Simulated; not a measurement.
# B4Cu2Fe4, r2SCAN: a self-consistent calculation at fixed positions

Program: an electronic-structure code (development build), plane waves with its own PAW datasets. The cell is a known structure type with other elements put in, at an estimated volume. It was generated, and needn't be a real material.

## Input

Lengths are in Å, energies in eV and positions fractional. Keys for the starting density, mixing and convergence are left out.

```yaml
crystal:
  lattice:
    - [4.44244726, 0.0, 0.0]
    - [0.0, 3.54289234, 0.0]
    - [0.0, 0.0, 6.04790434]
  atoms:
    - { symbol: B, position: [0.25, 0.5, 0.803] }
    - { symbol: B, position: [0.75, 0.5, 0.197] }
    - { symbol: Cu, position: [0.0, 0.0, 0.0] }
    - { symbol: Cu, position: [0.5, 0.0, 0.0] }
    - { symbol: Fe, position: [0.25, 0.5, 0.154] }
    - { symbol: Fe, position: [0.75, 0.5, 0.846] }
    - { symbol: Fe, position: [0.0, 0.5, 0.5] }
    - { symbol: Fe, position: [0.5, 0.5, 0.5] }
    - { symbol: B, position: [0.25, 0.0, 0.374] }
    - { symbol: B, position: [0.75, 0.0, 0.626] }
kpoints:
  mp_grid: { grid: [4, 5, 3], shift: [0.5, 0.5, 0.0] }
magnetization:
  spin_polarized: false
scf:
  occupations: { method: fermi_dirac }
  lower_state_search: "off"
hamiltonian:
  pseudopotentials: { kind: paw }
  xc: r2scan
basis:
  ecutwfc: 500
```

## Result

- Free energy: -31826.9075 eV per cell, -3182.6907 eV per atom (its zero depends on the PAW datasets)
- Energy extrapolated to zero smearing: -31826.7579 eV per cell
- Valence electrons: 114
- k-points at the start of the run: 12
- Spin: not polarised

Electrons near each atom are the smooth valence density's integral over a sphere (radii in Å: B 1.15, Cu 1.40, Fe 1.40). The spheres may overlap, only waves up to 11 Å⁻¹ are summed, and the values aren't ionic charges.

| Atom | Electrons |
|---|---|
| B 1 | 2.83 |
| B 2 | 2.83 |
| Cu 3 | 19.46 |
| Cu 4 | 19.46 |
| Fe 5 | 16.68 |
| Fe 6 | 16.68 |
| Fe 7 | 16.65 |
| Fe 8 | 16.65 |
| B 9 | 2.67 |
| B 10 | 2.67 |

Long-wave Fourier components of the smooth valence density, as its integral over the cell times exp(-iG·r), in electrons:

| h k l | d, Å | Re | Im |
|---|---|---|---|
| 0 0 1 | 6.048 | 20.8 | 0.00 |
| 1 0 1 | 3.580 | -19.9 | 0.00 |
| 1 0 -1 | 3.580 | 19.9 | 0.00 |
| 0 1 0 | 3.543 | -18.9 | 0.00 |
| 0 1 1 | 3.057 | 36.6 | 0.00 |
| 0 1 -1 | 3.057 | 36.6 | 0.00 |
| 0 0 2 | 3.024 | 41.9 | 0.00 |
| 1 1 1 | 2.518 | 13.7 | 0.00 |
| 1 1 -1 | 2.518 | -13.7 | 0.00 |
| 1 -1 1 | 2.518 | 13.7 | 0.00 |
| 1 -1 -1 | 2.518 | -13.7 | 0.00 |
| 1 0 2 | 2.500 | -16.2 | 0.00 |
| 1 0 -2 | 2.500 | 16.2 | 0.00 |
| 0 1 2 | 2.300 | 14.1 | 0.00 |

This state isn't known to be the ground state.
